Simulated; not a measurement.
# BF2, PBE: a self-consistent calculation at fixed positions

Program: an electronic-structure code (development build), plane waves with its own PAW datasets. The cell is a known structure type with other elements put in, then strained and with its atoms displaced. It was generated, and needn't be a real material.

## Input

Lengths are in Å, energies in eV and positions fractional. Keys for the starting density, mixing and convergence are left out.

```yaml
crystal:
  lattice:
    - [0.004408, 2.208292, 2.251829]
    - [2.347025, -0.027855, 2.284091]
    - [2.326943, 2.220472, -0.007772]
  atoms:
    - { symbol: B, position: [0.015141, 0.997355, 0.99795] }
    - { symbol: F, position: [0.248188, 0.250574, 0.243548] }
    - { symbol: F, position: [0.739056, 0.759289, 0.77144] }
kpoints:
  mp_grid: { grid: [7, 7, 7], shift: [0.5, 0.5, 0.0] }
magnetization:
  spin_polarized: false
scf:
  occupations: { method: fermi_dirac }
  lower_state_search: "off"
hamiltonian:
  pseudopotentials: { kind: paw }
  xc: pbe
basis:
  ecutwfc: 420
```

## Result

- Free energy: -1766.9252 eV per cell, -588.9751 eV per atom (its zero depends on the PAW datasets)
- Energy extrapolated to zero smearing: -1766.8985 eV per cell
- Valence electrons: 17
- k-points at the start of the run: 172
- Spin: not polarised

Electrons near each atom are the smooth valence density's integral over a sphere (radii in Å: B 1.15, F 0.96). The spheres may overlap, only waves up to 11 Å⁻¹ are summed, and the values aren't ionic charges.

| Atom | Electrons |
|---|---|
| B 1 | 2.24 |
| F 2 | 6.71 |
| F 3 | 6.71 |

Long-wave Fourier components of the smooth valence density, as its integral over the cell times exp(-iG·r), in electrons:

| h k l | d, Å | Re | Im |
|---|---|---|---|
| 0 1 0 | 2.660 | 1.15 | -0.01 |
| 0 0 1 | 2.630 | 1.72 | -0.05 |
| 1 1 1 | 2.616 | -0.02 | -0.02 |
| 1 0 0 | 2.610 | 0.55 | -0.05 |
| 0 1 1 | 2.335 | -8.49 | 0.72 |
| 1 1 0 | 2.272 | -8.42 | -0.12 |
| 1 0 1 | 2.228 | -8.29 | 0.02 |
| 1 2 1 | 1.637 | 6.20 | -0.43 |
| 1 0 -1 | 1.619 | 6.08 | 0.52 |
| 1 -1 0 | 1.617 | 6.10 | 0.43 |
| 1 1 2 | 1.606 | 5.95 | -0.51 |
| 0 1 -1 | 1.605 | 6.03 | 0.10 |
| 2 1 1 | 1.577 | 5.86 | 0.01 |
| 0 2 1 | 1.407 | -0.69 | 0.07 |

This state isn't known to be the ground state.
